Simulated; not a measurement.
# LaBi, a composed functional: a self-consistent calculation at fixed positions

Program: an electronic-structure code (development build), plane waves with its own PAW datasets. The cell is a known structure type with other elements put in, then strained and with its atoms displaced. It was generated, and needn't be a real material.

## Input

Lengths are in Å, energies in eV and positions fractional. Keys for the starting density, mixing and convergence are left out.

```yaml
crystal:
  lattice:
    - [-0.057512, 3.331611, 3.219732]
    - [3.25494, -0.031403, 3.193623]
    - [3.156688, 3.20725, 0.066849]
  atoms:
    - { symbol: La, position: [0.03149, 0.99672, 0.999389] }
    - { symbol: Bi, position: [0.511906, 0.522819, 0.500795] }
kpoints:
  mp_grid: { grid: [5, 5, 5], shift: [0.5, 0.0, 0.0] }
magnetization:
  spin_polarized: false
scf:
  occupations: { method: cold, width: 0.2769 }
  lower_state_search: "off"
hamiltonian:
  pseudopotentials: { kind: paw }
  xc: { exchange: slater, correlation: lda }
basis:
  ecutwfc: 420
```

## Result

- Free energy: -18164.0889 eV per cell, -9082.0444 eV per atom (its zero depends on the PAW datasets)
- Energy extrapolated to zero smearing: -18164.0937 eV per cell
- Valence electrons: 26
- k-points at the start of the run: 63
- Spin: not polarised

Electrons near each atom are the smooth valence density's integral over a sphere (radii in Å: La 1.40, Bi 1.40). The spheres may overlap, only waves up to 11 Å⁻¹ are summed, and the values aren't ionic charges.

| Atom | Electrons |
|---|---|
| La 1 | 8.22 |
| Bi 2 | 13.12 |

Long-wave Fourier components of the smooth valence density, as its integral over the cell times exp(-iG·r), in electrons:

| h k l | d, Å | Re | Im |
|---|---|---|---|
| 1 0 0 | 3.807 | -4.42 | -0.36 |
| 0 1 0 | 3.767 | -4.23 | 1.53 |
| 1 1 1 | 3.722 | -4.15 | 1.22 |
| 0 0 1 | 3.619 | -4.27 | 0.07 |
| 1 0 1 | 3.281 | 13.2 | -1.57 |
| 0 1 1 | 3.232 | 13.0 | -1.17 |
| 1 1 0 | 3.172 | 12.5 | -2.58 |
| 1 -1 0 | 2.360 | 8.09 | -0.14 |
| 2 1 1 | 2.315 | 7.45 | -2.47 |
| 1 2 1 | 2.280 | 7.23 | -2.27 |
| 1 1 2 | 2.249 | 7.27 | -1.56 |
| 1 0 -1 | 2.248 | 7.36 | -0.80 |
| 0 1 -1 | 2.248 | 7.37 | -0.69 |
| 2 0 1 | 2.010 | -2.87 | 0.08 |

This state isn't known to be the ground state.
